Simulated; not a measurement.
# TmBi2TeO4, r2SCAN: a self-consistent calculation at fixed positions

Program: an electronic-structure code (development build), plane waves with its own PAW datasets. The cell is a known structure type with other elements put in, then strained and with its atoms displaced. It was generated, and needn't be a real material.

## Input

Lengths are in Å, energies in eV and positions fractional. Keys for the starting density, mixing and convergence are left out.

```yaml
crystal:
  lattice:
    - [3.90135, -0.031509, -0.011411]
    - [-0.031509, 3.973288, -0.046403]
    - [-0.027063, -0.110052, 9.34799]
  atoms:
    - { symbol: Tm, position: [0.029675, 0.019451, 0.003345] }
    - { symbol: Bi, position: [0.599415, 0.515093, 0.736269] }
    - { symbol: Bi, position: [0.500203, 0.519365, 0.25274] }
    - { symbol: Te, position: [0.988114, 0.975614, 0.504918] }
    - { symbol: O, position: [0.453774, 0.062093, 0.839392] }
    - { symbol: O, position: [0.005552, 0.479411, 0.854019] }
    - { symbol: O, position: [0.555959, 0.00274, 0.171537] }
    - { symbol: O, position: [0.997888, 0.454813, 0.152599] }
kpoints:
  mp_grid: { grid: [5, 5, 2], shift: [0.5, 0.0, 0.0] }
magnetization:
  spin_polarized: false
scf:
  occupations: { method: fermi_dirac }
  lower_state_search: standard
hamiltonian:
  pseudopotentials: { kind: paw }
  xc: r2scan
basis:
  ecutwfc: 500
```

## Result

- Free energy: -47014.9048 eV per cell, -5876.8631 eV per atom (its zero depends on the PAW datasets)
- Energy extrapolated to zero smearing: -47014.7014 eV per cell
- Valence electrons: 93
- k-points at the start of the run: 26
- Spin: not polarised

Electrons near each atom are the smooth valence density's integral over a sphere (radii in Å: Tm 1.40, Bi 1.40, Te 1.40, O 0.95). The spheres may overlap, only waves up to 11 Å⁻¹ are summed, and the values aren't ionic charges.

| Atom | Electrons |
|---|---|
| Tm 1 | 20.80 |
| Bi 2 | 12.94 |
| Bi 3 | 12.88 |
| Te 4 | 14.01 |
| O 5 | 5.69 |
| O 6 | 5.78 |
| O 7 | 5.75 |
| O 8 | 5.76 |

Long-wave Fourier components of the smooth valence density, as its integral over the cell times exp(-iG·r), in electrons:

| h k l | d, Å | Re | Im |
|---|---|---|---|
| 0 0 1 | 9.346 | 18.2 | -0.37 |
| 0 0 2 | 4.673 | 1.02 | -2.54 |
| 0 1 0 | 3.972 | 9.39 | -2.46 |
| 1 0 0 | 3.901 | 11.7 | 3.44 |
| 0 1 -1 | 3.687 | 5.54 | -5.68 |
| 0 1 1 | 3.625 | 7.60 | -6.68 |
| 1 0 -1 | 3.608 | 10.7 | -6.17 |
| 1 0 1 | 3.592 | 5.75 | -2.82 |
| 0 0 3 | 3.115 | -8.90 | 1.69 |
| 0 1 -2 | 3.062 | 38.2 | -0.41 |
| 1 0 -2 | 3.004 | 37.0 | -6.25 |
| 0 1 2 | 2.992 | 39.5 | -1.25 |
| 1 0 2 | 2.986 | 43.6 | -7.58 |
| 1 -1 0 | 2.806 | 21.4 | -3.87 |

This state isn't known to be the ground state.
